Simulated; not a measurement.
# PO2H2, BLYP: a self-consistent calculation at fixed positions

Program: an electronic-structure code (development build), plane waves with its own PAW datasets. The cell is a known structure type with other elements put in, then strained and with its atoms displaced. It was generated, and needn't be a real material.

## Input

Lengths are in Å, energies in eV and positions fractional. Keys for the starting density, mixing and convergence are left out.

```yaml
crystal:
  lattice:
    - [3.105278, -0.002268, -0.011008]
    - [-1.554603, 2.938827, -0.046872]
    - [-0.016591, -0.091151, 4.623698]
  atoms:
    - { symbol: P, position: [0.016653, 0.005273, 0.979326] }
    - { symbol: O, position: [0.3391, 0.66948, 0.786516] }
    - { symbol: O, position: [0.685907, 0.344079, 0.217629] }
    - { symbol: H, position: [0.366696, 0.634369, 0.579499] }
    - { symbol: H, position: [0.650095, 0.342008, 0.38589] }
kpoints:
  mp_grid: { grid: [7, 6, 4], shift: [0.0, 0.5, 0.5] }
magnetization:
  spin_polarized: false
scf:
  occupations: { method: fermi_dirac }
  lower_state_search: "off"
hamiltonian:
  pseudopotentials: { kind: paw }
  xc: blyp
basis:
  ecutwfc: 420
```

## Result

- Free energy: -1924.5983 eV per cell, -384.9197 eV per atom (its zero depends on the PAW datasets)
- Energy extrapolated to zero smearing: -1924.5816 eV per cell
- Valence electrons: 19
- k-points at the start of the run: 84
- Spin: not polarised

Electrons near each atom are the smooth valence density's integral over a sphere (radii in Å: P 1.39, O 0.95, H 0.66). The spheres may overlap, only waves up to 11 Å⁻¹ are summed, and the values aren't ionic charges.

| Atom | Electrons |
|---|---|
| P 1 | 4.49 |
| O 2 | 5.87 |
| O 3 | 6.02 |
| H 4 | 1.04 |
| H 5 | 1.67 |

Long-wave Fourier components of the smooth valence density, as its integral over the cell times exp(-iG·r), in electrons:

| h k l | d, Å | Re | Im |
|---|---|---|---|
| 0 0 1 | 4.621 | 4.15 | 0.16 |
| 0 1 0 | 2.936 | -3.54 | 0.03 |
| 1 -1 0 | 2.747 | -3.13 | 0.03 |
| 1 0 0 | 2.743 | -3.05 | 0.26 |
| 0 1 -1 | 2.521 | 7.50 | -0.39 |
| 0 1 1 | 2.437 | -6.18 | 0.55 |
| 1 0 -1 | 2.384 | -6.36 | 0.24 |
| 1 -1 1 | 2.373 | -6.52 | 0.45 |
| 1 -1 -1 | 2.350 | 6.93 | -0.46 |
| 1 0 1 | 2.335 | 7.28 | -0.43 |
| 0 0 2 | 2.311 | -5.89 | 0.37 |
| 0 1 -2 | 1.850 | 4.00 | 0.05 |
| 1 0 -2 | 1.788 | 0.64 | -0.12 |
| 0 1 2 | 1.784 | 1.10 | 0.09 |

This state isn't known to be the ground state.
